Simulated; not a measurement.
# Ir2La4In16, a composed functional: a self-consistent calculation at fixed positions

Program: an electronic-structure code (development build), plane waves with its own PAW datasets. The cell is strained, with displaced atoms. It was generated, and needn't be a real material.

## Input

Lengths are in Å, energies in eV and positions fractional. Keys for the starting density, mixing and convergence are left out.

```yaml
crystal:
  lattice:
    - [9.166174, -0.008594, 0.583151]
    - [-0.004297, 4.531298, 0.062416]
    - [5.345916, 0.158999, 12.635194]
  atoms:
    - { symbol: Ir, position: [0.252577, 0.995181, 0.505437] }
    - { symbol: Ir, position: [0.756243, 0.006579, 0.505662] }
    - { symbol: La, position: [0.096412, 0.985548, 0.801138] }
    - { symbol: La, position: [0.601966, 0.972289, 0.802316] }
    - { symbol: La, position: [0.394148, 0.997193, 0.196469] }
    - { symbol: La, position: [0.896585, 0.028232, 0.191935] }
    - { symbol: In, position: [0.253892, 0.009239, 0.002033] }
    - { symbol: In, position: [0.7392, 0.006847, 0.994413] }
    - { symbol: In, position: [0.019131, 0.532824, 0.990847] }
    - { symbol: In, position: [0.513556, 0.482092, 0.991979] }
    - { symbol: In, position: [0.188281, 0.506526, 0.61851] }
    - { symbol: In, position: [0.696757, 0.502811, 0.619721] }
    - { symbol: In, position: [0.425546, 0.985454, 0.620878] }
    - { symbol: In, position: [0.936146, 0.995008, 0.621483] }
    - { symbol: In, position: [0.307898, 0.518986, 0.378778] }
    - { symbol: In, position: [0.810639, 0.497884, 0.383447] }
    - { symbol: In, position: [0.056665, 0.005609, 0.384457] }
    - { symbol: In, position: [0.556876, 0.032332, 0.388891] }
    - { symbol: In, position: [0.349931, 0.51614, 0.803011] }
    - { symbol: In, position: [0.837719, 0.500531, 0.809976] }
    - { symbol: In, position: [0.145456, 0.488356, 0.205551] }
    - { symbol: In, position: [0.655148, 0.495548, 0.191128] }
kpoints:
  mp_grid: { grid: [3, 4, 2], shift: [0.0, 0.5, 0.0] }
magnetization:
  spin_polarized: false
scf:
  occupations: { method: fermi_dirac }
  lower_state_search: "off"
hamiltonian:
  pseudopotentials: { kind: paw }
  xc: { exchange: r2scan, correlation: pbe }
basis:
  ecutwfc: 500
```

## Result

- Free energy: -138741.9645 eV per cell, -6306.4529 eV per atom (its zero depends on the PAW datasets)
- Energy extrapolated to zero smearing: -138741.8311 eV per cell
- Valence electrons: 286
- k-points at the start of the run: 12
- Spin: not polarised

Electrons near each atom are the smooth valence density's integral over a sphere (radii in Å: Ir 1.40, La 1.40, In 1.40). The spheres may overlap, only waves up to 11 Å⁻¹ are summed, and the values aren't ionic charges.

| Atom | Electrons |
|---|---|
| Ir 1 | 16.24 |
| Ir 2 | 16.21 |
| La 3 | 8.38 |
| La 4 | 8.39 |
| La 5 | 8.35 |
| La 6 | 8.33 |
| In 7 | 11.47 |
| In 8 | 11.50 |
| In 9 | 11.49 |
| In 10 | 11.52 |
| In 11 | 11.64 |
| In 12 | 11.62 |
| In 13 | 11.63 |
| In 14 | 11.65 |
| In 15 | 11.57 |
| In 16 | 11.59 |
| In 17 | 11.66 |
| In 18 | 11.62 |
| In 19 | 11.54 |
| In 20 | 11.57 |
| In 21 | 11.54 |
| In 22 | 11.51 |

Long-wave Fourier components of the smooth valence density, as its integral over the cell times exp(-iG·r), in electrons:

| h k l | d, Å | Re | Im |
|---|---|---|---|
| 0 0 1 | 12.267 | -26.3 | 3.66 |
| 1 0 1 | 8.914 | -3.69 | 0.60 |
| 1 0 0 | 8.214 | 0.46 | 0.09 |
| 1 0 2 | 6.504 | -2.04 | 0.85 |
| 0 0 2 | 6.133 | 21.1 | 1.00 |
| 1 0 -1 | 5.740 | -1.04 | 2.26 |
| 1 0 3 | 4.565 | 1.04 | -1.32 |
| 2 0 1 | 4.556 | 14.2 | -8.69 |
| 0 1 0 | 4.530 | 14.1 | 1.04 |
| 2 0 2 | 4.457 | -26.8 | 1.95 |
| 0 1 1 | 4.288 | -37.0 | 1.19 |
| 0 1 -1 | 4.212 | -23.9 | -1.14 |
| 1 0 -2 | 4.111 | -0.48 | 1.15 |
| 2 0 0 | 4.107 | -33.6 | -1.17 |

This state isn't known to be the ground state.
